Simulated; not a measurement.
# Ge2Zr2Se2, HSE06: a self-consistent calculation at fixed positions

Program: an electronic-structure code (development build), plane waves with its own PAW datasets. The cell matches entry 1538436 of the Crystallography Open Database, at 1.001 times its volume per atom.

## Input

Lengths are in Å, energies in eV and positions fractional. Keys for the starting density, mixing and convergence are left out.

```yaml
crystal:
  lattice:
    - [3.691497, 0.0, 0.0]
    - [0.0, 3.691497, 0.0]
    - [0.0, 0.0, 8.243344]
  atoms:
    - { symbol: Ge, position: [0.0, 0.0, 0.0] }
    - { symbol: Ge, position: [0.5, 0.5, 0.0] }
    - { symbol: Zr, position: [0.0, 0.5, 0.268] }
    - { symbol: Zr, position: [0.5, 0.0, 0.732] }
    - { symbol: Se, position: [0.0, 0.5, 0.618] }
    - { symbol: Se, position: [0.5, 0.0, 0.382] }
kpoints:
  mp_grid: { grid: [3, 3, 1], shift: [0, 0, 0] }
magnetization:
  spin_polarized: false
scf:
  occupations: { method: gaussian, width: 0.0188 }
hamiltonian:
  pseudopotentials: { kind: paw }
  xc: hse06
basis:
  ecutwfc: 420
```

## Result

The hybrid ran on the mesh above. Its free energy and density were then corrected to a 5×5×3 mesh, by adding the change that a PBE run showed between the two meshes.

- Free energy: -27911.8760 eV per cell, -4651.9793 eV per atom (its zero depends on the PAW datasets)
- Valence electrons: 84
- k-points at the start of the run: 3
- Spin: not polarised

Electrons near each atom are the smooth valence density's integral over a sphere (radii in Å: Ge 1.40, Zr 1.40, Se 1.40). The spheres may overlap, only waves up to 11 Å⁻¹ are summed, and the values aren't ionic charges.

| Atom | Electrons |
|---|---|
| Ge 1 | 13.19 |
| Ge 2 | 13.19 |
| Zr 3 | 9.93 |
| Zr 4 | 9.93 |
| Se 5 | 15.24 |
| Se 6 | 15.24 |

Long-wave Fourier components of the smooth valence density, as its integral over the cell times exp(-iG·r), in electrons:

| h k l | d, Å | Re | Im |
|---|---|---|---|
| 0 0 1 | 8.243 | 1.75 | 0.00 |
| 0 0 2 | 4.122 | 9.34 | 0.00 |
| 0 1 1 | 3.369 | 0.00 | -2.59 |
| 0 1 -1 | 3.369 | 0.00 | 2.59 |
| 1 0 1 | 3.369 | 0.00 | 2.59 |
| 1 0 -1 | 3.369 | 0.00 | -2.59 |
| 0 1 2 | 2.750 | 0.00 | 18.2 |
| 0 1 -2 | 2.750 | 0.00 | -18.2 |
| 1 0 2 | 2.750 | 0.00 | -18.2 |
| 1 0 -2 | 2.750 | 0.00 | 18.2 |
| 0 0 3 | 2.748 | 34.0 | 0.00 |
| 1 1 0 | 2.610 | -11.8 | 0.00 |
| 1 -1 0 | 2.610 | -11.8 | 0.00 |
| 1 1 1 | 2.489 | 32.3 | 0.00 |

This state isn't known to be the ground state.
